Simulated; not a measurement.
# TeCu2Na2O6, r2SCAN: a self-consistent calculation at fixed positions

Program: an electronic-structure code (development build), plane waves with its own PAW datasets. The cell is strained, with displaced atoms. It was generated, and needn't be a real material.

## Input

Lengths are in Å, energies in eV and positions fractional. Keys for the starting density, mixing and convergence are left out.

```yaml
crystal:
  lattice:
    - [2.853932, 4.33351, 0.042906]
    - [2.880801, -4.351183, 0.034095]
    - [2.329287, -0.012925, -5.486374]
  atoms:
    - { symbol: Te, position: [0.004103, 0.996792, 0.001226] }
    - { symbol: Cu, position: [0.670333, 0.34253, 0.990274] }
    - { symbol: Cu, position: [0.337685, 0.669499, 0.001731] }
    - { symbol: Na, position: [0.178038, 0.815867, 0.503872] }
    - { symbol: Na, position: [0.813997, 0.181228, 0.499673] }
    - { symbol: O, position: [0.362276, 0.027837, 0.784765] }
    - { symbol: O, position: [0.96754, 0.644823, 0.218263] }
    - { symbol: O, position: [0.643856, 0.969048, 0.210835] }
    - { symbol: O, position: [0.033091, 0.353278, 0.788748] }
    - { symbol: O, position: [0.752158, 0.762242, 0.832651] }
    - { symbol: O, position: [0.247577, 0.246322, 0.162135] }
kpoints:
  mp_grid: { grid: [4, 4, 3], shift: [0.0, 0.0, 0.0] }
magnetization:
  spin_polarized: false
scf:
  occupations: { method: cold, width: 0.0711 }
  lower_state_search: "off"
hamiltonian:
  pseudopotentials: { kind: paw }
  xc: r2scan
basis:
  ecutwfc: 500
```

## Result

- Free energy: -26643.6299 eV per cell, -2422.1482 eV per atom (its zero depends on the PAW datasets)
- Energy extrapolated to zero smearing: -26643.6318 eV per cell
- Valence electrons: 108
- k-points at the start of the run: 26
- Spin: not polarised

Electrons near each atom are the smooth valence density's integral over a sphere (radii in Å: Te 1.40, Cu 1.40, Na 1.40, O 0.95). The spheres may overlap, only waves up to 11 Å⁻¹ are summed, and the values aren't ionic charges.

| Atom | Electrons |
|---|---|
| Te 1 | 15.08 |
| Cu 2 | 18.76 |
| Cu 3 | 18.84 |
| Na 4 | 8.40 |
| Na 5 | 8.41 |
| O 6 | 5.72 |
| O 7 | 5.74 |
| O 8 | 5.71 |
| O 9 | 5.73 |
| O 10 | 5.73 |
| O 11 | 5.74 |

Long-wave Fourier components of the smooth valence density, as the integral over the cell of the density times exp(-iG·r), in electrons:

| h k l | d, Å | Re | Im |
|---|---|---|---|
| 0 0 1 | 5.517 | 42.2 | 1.01 |
| 0 1 0 | 4.539 | 5.57 | 0.99 |
| 1 0 0 | 4.520 | 5.40 | 0.39 |
| 1 -1 0 | 4.342 | -13.2 | -0.39 |
| 0 1 1 | 4.247 | -8.38 | 0.43 |
| 1 0 1 | 4.224 | -10.0 | -0.75 |
| 1 -1 -1 | 3.416 | 6.97 | 0.62 |
| 1 -1 1 | 3.409 | 8.05 | -0.64 |
| 0 1 -1 | 3.053 | -11.9 | 0.58 |
| 1 0 -1 | 3.049 | -10.4 | 0.46 |
| 1 1 1 | 2.850 | 26.9 | -1.49 |
| 0 1 2 | 2.794 | -5.46 | -0.78 |
| 1 0 2 | 2.786 | -8.73 | -0.62 |
| 0 0 2 | 2.759 | 29.7 | 0.97 |

This state isn't known to be the ground state.
